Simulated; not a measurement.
# Fe6Ga6Sc, r2SCAN: a self-consistent calculation at fixed positions

Program: an electronic-structure code (development build), plane waves with its own PAW datasets. The cell matches entry 1524060 of the Crystallography Open Database, at 0.995 times its volume per atom.

## Input

Lengths are in Å, energies in eV and positions fractional. Keys for the starting density, mixing and convergence are left out.

```yaml
crystal:
  lattice:
    - [-4.20873069, 4.29958456, 2.50047824]
    - [4.20873069, -4.29958456, 2.50047824]
    - [4.20873069, 4.29958456, -2.50047824]
  atoms:
    - { symbol: Fe, position: [0.5, 0.257, 0.757] }
    - { symbol: Fe, position: [0.5, 0.743, 0.243] }
    - { symbol: Ga, position: [0.335, 0.5, 0.835] }
    - { symbol: Ga, position: [0.665, 0.5, 0.165] }
    - { symbol: Ga, position: [0.0, 0.336, 0.336] }
    - { symbol: Ga, position: [0.0, 0.664, 0.664] }
    - { symbol: Sc, position: [0.0, 0.0, 0.0] }
    - { symbol: Ga, position: [0.345, 0.0, 0.345] }
    - { symbol: Ga, position: [0.655, 0.0, 0.655] }
    - { symbol: Fe, position: [0.5, 0.5, 0.5] }
    - { symbol: Fe, position: [0.0, 0.0, 0.5] }
    - { symbol: Fe, position: [0.5, 0.0, 0.0] }
    - { symbol: Fe, position: [0.0, 0.5, 0.0] }
kpoints:
  mp_grid: { grid: [4, 4, 3], shift: [0.0, 0.0, 0.5] }
magnetization:
  spin_polarized: false
scf:
  occupations: { method: fermi_dirac }
  lower_state_search: "off"
hamiltonian:
  pseudopotentials: { kind: paw }
  xc: r2scan
basis:
  ecutwfc: 500
```

## Result

- Free energy: -51795.9513 eV per cell, -3984.3039 eV per atom (its zero depends on the PAW datasets)
- Energy extrapolated to zero smearing: -51795.5668 eV per cell
- Valence electrons: 185
- k-points at the start of the run: 26
- Spin: not polarised

Electrons near each atom are the smooth valence density's integral over a sphere (radii in Å: Fe 1.40, Ga 1.40, Sc 1.40). The spheres may overlap, only waves up to 11 Å⁻¹ are summed, and the values aren't ionic charges.

| Atom | Electrons |
|---|---|
| Fe 1 | 16.09 |
| Fe 2 | 16.09 |
| Ga 3 | 12.35 |
| Ga 4 | 12.35 |
| Ga 5 | 12.21 |
| Ga 6 | 12.21 |
| Sc 7 | 9.40 |
| Ga 8 | 12.27 |
| Ga 9 | 12.27 |
| Fe 10 | 16.03 |
| Fe 11 | 16.03 |
| Fe 12 | 16.03 |
| Fe 13 | 16.03 |

Long-wave Fourier components of the smooth valence density, as its integral over the cell times exp(-iG·r), in electrons:

| h k l | d, Å | Re | Im |
|---|---|---|---|
| 0 0 1 | 6.015 | -2.66 | 0.00 |
| 1 -1 0 | 6.015 | -2.66 | 0.00 |
| 0 1 -1 | 4.323 | -20.4 | 0.00 |
| 1 0 0 | 4.323 | -20.4 | 0.00 |
| 1 -1 1 | 4.300 | -15.7 | 0.00 |
| 0 1 0 | 4.299 | -4.11 | 0.00 |
| 1 0 -1 | 4.299 | -4.11 | 0.00 |
| 1 -1 -1 | 4.209 | -39.8 | 0.00 |
| 0 1 -2 | 3.040 | -2.04 | 0.00 |
| 1 0 1 | 3.040 | -2.04 | 0.00 |
| 1 -2 1 | 3.040 | -2.04 | 0.00 |
| 2 -1 0 | 3.040 | -2.04 | 0.00 |
| 0 1 1 | 3.016 | 1.06 | 0.00 |
| 1 0 -2 | 3.016 | 1.06 | 0.00 |

This state isn't known to be the ground state.
